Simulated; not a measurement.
# O6Ge2Cu2, PBEsol: a self-consistent calculation at fixed positions

Program: an electronic-structure code (development build), plane waves with its own PAW datasets. The cell is strained, with displaced atoms. It was generated, and needn't be a real material.

## Input

Lengths are in Å, energies in eV and positions fractional. Keys for the starting density, mixing and convergence are left out.

```yaml
crystal:
  lattice:
    - [4.717067, -0.013255, -0.006347]
    - [-0.023341, 8.306005, 0.049227]
    - [-0.003881, 0.017093, 2.892771]
  atoms:
    - { symbol: O, position: [0.848435, 0.241223, 0.037152], spin: 0.6 }
    - { symbol: O, position: [0.155847, 0.761349, 0.054478], spin: 0.6 }
    - { symbol: O, position: [0.279773, 0.086694, 0.497612], spin: 0.6 }
    - { symbol: O, position: [0.733169, 0.916169, 0.519173], spin: 0.6 }
    - { symbol: O, position: [0.284853, 0.419158, 0.514355], spin: 0.6 }
    - { symbol: O, position: [0.724347, 0.589235, 0.490664], spin: 0.6 }
    - { symbol: Ge, position: [0.094955, 0.234877, 0.474843], spin: 0.6 }
    - { symbol: Ge, position: [0.911936, 0.739546, 0.493919], spin: 0.6 }
    - { symbol: Cu, position: [0.46461, 0.006424, 0.986863], spin: 2.84 }
    - { symbol: Cu, position: [0.474946, 0.488778, 0.970258], spin: -2.84 }
kpoints:
  mp_grid: { grid: [4, 2, 6], shift: [0.5, 0.0, 0.0] }
magnetization:
  spin_polarized: true
scf:
  occupations: { method: methfessel_paxton, width: 0.0212 }
  lower_state_search: "off"
hamiltonian:
  pseudopotentials: { kind: paw }
  xc: pbesol
basis:
  ecutwfc: 420
```

## Result

- Free energy: -25042.4780 eV per cell, -2504.2478 eV per atom (its zero depends on the PAW datasets)
- Valence electrons: 102
- Spin: collinear
- Total spin moment of the cell: about 0.0 μB

Electrons near each atom are the smooth valence density's integral over a sphere (radii in Å: O 0.95, Ge 1.40, Cu 1.40). The spheres may overlap, only waves up to 11 Å⁻¹ are summed, and the values aren't ionic charges. The spin moments are the program's own, from other spheres that don't overlap.

| Atom | Electrons | Spin moment, μB |
|---|---|---|
| O 1 | 5.71 | 0.00 |
| O 2 | 5.72 | 0.01 |
| O 3 | 6.09 | 0.09 |
| O 4 | 5.75 | 0.17 |
| O 5 | 5.86 | -0.15 |
| O 6 | 5.96 | -0.09 |
| Ge 7 | 15.70 | 0.00 |
| Ge 8 | 15.83 | 0.00 |
| Cu 9 | 19.24 | 0.60 |
| Cu 10 | 19.46 | -0.60 |

Long-wave Fourier components of the smooth valence density, as the integral over the cell of the density times exp(-iG·r), in electrons:

| h k l | d, Å | Re | Im |
|---|---|---|---|
| 0 1 0 | 8.306 | 1.15 | -1.76 |
| 1 0 0 | 4.717 | -10.9 | -6.59 |
| 0 2 0 | 4.153 | 10.1 | -2.71 |
| 1 -1 0 | 4.112 | 15.2 | -4.11 |
| 1 1 0 | 4.092 | -12.8 | 0.38 |
| 1 -2 0 | 3.126 | -51.7 | -2.11 |
| 1 2 0 | 3.108 | -50.5 | -8.56 |
| 0 0 1 | 2.893 | 0.53 | 0.08 |
| 0 3 0 | 2.768 | -2.17 | -4.81 |
| 0 1 1 | 2.742 | 0.13 | -3.33 |
| 0 1 -1 | 2.722 | 0.86 | -0.46 |
| 1 0 -1 | 2.469 | -32.6 | 1.52 |
| 1 0 1 | 2.463 | -33.1 | -10.9 |
| 1 -3 0 | 2.393 | 11.2 | -2.21 |

This state isn't known to be the ground state.
